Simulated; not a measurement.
# Pr2Cl6, PBE: a self-consistent calculation at fixed positions

Program: an electronic-structure code (development build), plane waves with its own PAW datasets. The cell is a known structure type with other elements put in, then strained and with its atoms displaced. It was generated, and needn't be a real material.

## Input

Lengths are in Å, energies in eV and positions fractional. Keys for the starting density, mixing and convergence are left out.

```yaml
crystal:
  lattice:
    - [3.82469, 6.743406, -0.00618]
    - [-3.7421, 6.695723, -0.005696]
    - [-0.000275, -0.003891, 4.12819]
  atoms:
    - { symbol: Pr, position: [0.36414, 0.295235, 0.256614] }
    - { symbol: Pr, position: [0.704552, 0.625305, 0.803085] }
    - { symbol: Cl, position: [0.369202, 0.893226, 0.265641] }
    - { symbol: Cl, position: [0.073375, 0.33006, 0.788281] }
    - { symbol: Cl, position: [0.733036, 0.342299, 0.335833] }
    - { symbol: Cl, position: [0.627286, 0.055208, 0.773321] }
    - { symbol: Cl, position: [0.944579, 0.696281, 0.2053] }
    - { symbol: Cl, position: [0.288076, 0.583675, 0.784884] }
kpoints:
  mp_grid: { grid: [3, 3, 4], shift: [0.5, 0.5, 0.5] }
magnetization:
  spin_polarized: false
scf:
  occupations: { method: fermi_dirac }
  lower_state_search: "off"
hamiltonian:
  pseudopotentials: { kind: paw }
  xc: pbe
basis:
  ecutwfc: 420
```

## Result

- Free energy: -20361.8001 eV per cell, -2545.2250 eV per atom (its zero depends on the PAW datasets)
- Energy extrapolated to zero smearing: -20361.2694 eV per cell
- Valence electrons: 68
- k-points at the start of the run: 18
- Spin: not polarised

Electrons near each atom are the smooth valence density's integral over a sphere (radii in Å: Pr 1.40, Cl 1.28). The spheres may overlap, only waves up to 11 Å⁻¹ are summed, and the values aren't ionic charges.

| Atom | Electrons |
|---|---|
| Pr 1 | 10.28 |
| Pr 2 | 10.30 |
| Cl 3 | 6.18 |
| Cl 4 | 6.30 |
| Cl 5 | 6.22 |
| Cl 6 | 6.25 |
| Cl 7 | 6.22 |
| Cl 8 | 6.23 |

Long-wave Fourier components of the smooth valence density, as its integral over the cell times exp(-iG·r), in electrons:

| h k l | d, Å | Re | Im |
|---|---|---|---|
| 1 1 0 | 6.719 | -12.8 | 1.99 |
| 1 0 0 | 6.628 | -9.02 | 1.51 |
| 0 1 0 | 6.558 | -13.2 | -2.46 |
| 0 0 1 | 4.128 | 3.59 | 0.17 |
| 2 1 0 | 3.876 | 5.38 | -1.52 |
| 1 2 0 | 3.834 | 5.12 | 1.87 |
| 1 -1 0 | 3.783 | -0.56 | -3.80 |
| 1 1 -1 | 3.520 | -8.11 | 2.83 |
| 1 1 1 | 3.514 | -0.09 | -1.17 |
| 1 0 -1 | 3.506 | 7.79 | -1.90 |
| 1 0 1 | 3.503 | -4.88 | 1.81 |
| 0 1 -1 | 3.495 | 2.75 | 8.06 |
| 0 1 1 | 3.492 | -6.16 | -0.34 |
| 2 2 0 | 3.360 | -9.94 | -2.27 |

This state isn't known to be the ground state.
